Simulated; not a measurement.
# Ni4Sb4Se4, a composed functional: a self-consistent calculation at fixed positions

Program: an electronic-structure code (development build), plane waves with its own PAW datasets. The cell matches entry 9012261 of the Crystallography Open Database, at 1.034 times its volume per atom.

## Input

Lengths are in Å, energies in eV and positions fractional. Keys for the starting density, mixing and convergence are left out.

```yaml
crystal:
  lattice:
    - [6.15409, 0.0, 0.0]
    - [0.0, 6.15409, 0.0]
    - [0.0, 0.0, 6.15409]
  atoms:
    - { symbol: Ni, position: [0.9871, 0.9871, 0.9871] }
    - { symbol: Ni, position: [0.5129, 0.0129, 0.4871] }
    - { symbol: Ni, position: [0.4871, 0.5129, 0.0129] }
    - { symbol: Ni, position: [0.0129, 0.4871, 0.5129] }
    - { symbol: Sb, position: [0.6278, 0.6278, 0.6278] }
    - { symbol: Sb, position: [0.8722, 0.3722, 0.1278] }
    - { symbol: Sb, position: [0.1278, 0.8722, 0.3722] }
    - { symbol: Sb, position: [0.3722, 0.1278, 0.8722] }
    - { symbol: Se, position: [0.3784, 0.3784, 0.3784] }
    - { symbol: Se, position: [0.1216, 0.6216, 0.8784] }
    - { symbol: Se, position: [0.8784, 0.1216, 0.6216] }
    - { symbol: Se, position: [0.6216, 0.8784, 0.1216] }
kpoints:
  mp_grid: { grid: [3, 3, 3], shift: [0.0, 0.0, 0.0] }
magnetization:
  spin_polarized: false
scf:
  occupations: { method: cold, width: 0.0262 }
  lower_state_search: "off"
hamiltonian:
  pseudopotentials: { kind: paw }
  xc: { exchange: r2scan, correlation: pbe }
basis:
  ecutwfc: 500
```

## Result

- Free energy: -71287.7731 eV per cell, -5940.6478 eV per atom (its zero depends on the PAW datasets)
- Energy extrapolated to zero smearing: -71287.7737 eV per cell
- Valence electrons: 196
- k-points at the start of the run: 4
- Spin: not polarised

Electrons near each atom are the smooth valence density's integral over a sphere (radii in Å: Ni 1.38, Sb 1.40, Se 1.40). The spheres may overlap, only waves up to 11 Å⁻¹ are summed, and the values aren't ionic charges.

| Atom | Electrons |
|---|---|
| Ni 1 | 17.74 |
| Ni 2 | 17.74 |
| Ni 3 | 17.74 |
| Ni 4 | 17.74 |
| Sb 5 | 13.05 |
| Sb 6 | 13.05 |
| Sb 7 | 13.05 |
| Sb 8 | 13.05 |
| Se 9 | 15.12 |
| Se 10 | 15.12 |
| Se 11 | 15.12 |
| Se 12 | 15.12 |

Long-wave Fourier components of the smooth valence density, as its integral over the cell times exp(-iG·r), in electrons:

| h k l | d, Å | Re | Im |
|---|---|---|---|
| 0 1 1 | 4.352 | 0.00 | 8.59 |
| 0 1 -1 | 4.352 | 0.00 | 8.59 |
| 1 0 1 | 4.352 | 0.00 | 8.59 |
| 1 0 -1 | 4.352 | 0.00 | -8.59 |
| 1 1 0 | 4.352 | 0.00 | 8.59 |
| 1 -1 0 | 4.352 | 0.00 | 8.59 |
| 1 1 1 | 3.553 | 26.7 | 0.95 |
| 1 1 -1 | 3.553 | 26.7 | -0.95 |
| 1 -1 1 | 3.553 | 26.7 | -0.95 |
| 1 -1 -1 | 3.553 | 26.7 | 0.95 |
| 0 0 2 | 3.077 | 55.2 | 0.00 |
| 0 2 0 | 3.077 | 55.2 | 0.00 |
| 2 0 0 | 3.077 | 55.2 | 0.00 |
| 0 1 2 | 2.752 | 0.00 | 1.33 |

This state isn't known to be the ground state.
